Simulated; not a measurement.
# Ir4Ga8, a composed functional: a self-consistent calculation at fixed positions

Program: an electronic-structure code (development build), plane waves with its own PAW datasets. The cell is a known structure type with other elements put in, at an estimated volume. It was generated, and needn't be a real material.

## Input

Lengths are in Å, energies in eV and positions fractional. Keys for the starting density, mixing and convergence are left out.

```yaml
crystal:
  lattice:
    - [5.65403097, 0.0, 0.0]
    - [0.0, 5.65403097, 0.0]
    - [0.0, 0.0, 5.65403097]
  atoms:
    - { symbol: Ir, position: [0.0, 0.0, 0.0] }
    - { symbol: Ir, position: [0.5, 0.0, 0.5] }
    - { symbol: Ir, position: [0.5, 0.5, 0.0] }
    - { symbol: Ir, position: [0.0, 0.5, 0.5] }
    - { symbol: Ga, position: [0.3881, 0.3881, 0.3881] }
    - { symbol: Ga, position: [0.1119, 0.6119, 0.8881] }
    - { symbol: Ga, position: [0.8881, 0.1119, 0.6119] }
    - { symbol: Ga, position: [0.6119, 0.8881, 0.1119] }
    - { symbol: Ga, position: [0.6119, 0.6119, 0.6119] }
    - { symbol: Ga, position: [0.8881, 0.3881, 0.1119] }
    - { symbol: Ga, position: [0.1119, 0.8881, 0.3881] }
    - { symbol: Ga, position: [0.3881, 0.1119, 0.8881] }
kpoints:
  mp_grid: { grid: [3, 3, 3], shift: [0.0, 0.0, 0.0] }
magnetization:
  spin_polarized: false
scf:
  occupations: { method: fermi_dirac }
  lower_state_search: "off"
hamiltonian:
  pseudopotentials: { kind: paw }
  xc:
    exchange: { pbe: { weight: 1.0, kappa: 0.61, mu: 0.1786 } }
    correlation: lyp
basis:
  ecutwfc: 420
```

## Result

- Free energy: -77498.9582 eV per cell, -6458.2465 eV per atom (its zero depends on the PAW datasets)
- Energy extrapolated to zero smearing: -77498.8873 eV per cell
- Valence electrons: 172
- k-points at the start of the run: 4
- Spin: not polarised

Electrons near each atom are the smooth valence density's integral over a sphere (radii in Å: Ir 1.40, Ga 1.40). The spheres may overlap, only waves up to 11 Å⁻¹ are summed, and the values aren't ionic charges.

| Atom | Electrons |
|---|---|
| Ir 1 | 16.56 |
| Ir 2 | 16.56 |
| Ir 3 | 16.56 |
| Ir 4 | 16.56 |
| Ga 5 | 12.71 |
| Ga 6 | 12.71 |
| Ga 7 | 12.71 |
| Ga 8 | 12.71 |
| Ga 9 | 12.71 |
| Ga 10 | 12.71 |
| Ga 11 | 12.71 |
| Ga 12 | 12.71 |

Long-wave Fourier components of the smooth valence density, as its integral over the cell times exp(-iG·r), in electrons:

| h k l | d, Å | Re | Im |
|---|---|---|---|
| 1 1 1 | 3.264 | 9.68 | 0.00 |
| 1 1 -1 | 3.264 | 9.68 | 0.00 |
| 1 -1 1 | 3.264 | 9.68 | 0.00 |
| 1 -1 -1 | 3.264 | 9.68 | 0.00 |
| 0 0 2 | 2.827 | 49.3 | 0.00 |
| 0 2 0 | 2.827 | 49.3 | 0.00 |
| 2 0 0 | 2.827 | 49.3 | 0.00 |
| 0 2 1 | 2.529 | 41.7 | 0.00 |
| 0 2 -1 | 2.529 | -41.7 | 0.00 |
| 1 0 2 | 2.529 | 41.7 | 0.00 |
| 1 0 -2 | 2.529 | -41.7 | 0.00 |
| 2 1 0 | 2.529 | 41.7 | 0.00 |
| 2 -1 0 | 2.529 | -41.7 | 0.00 |
| 1 1 2 | 2.308 | -30.0 | 0.00 |

This state isn't known to be the ground state.
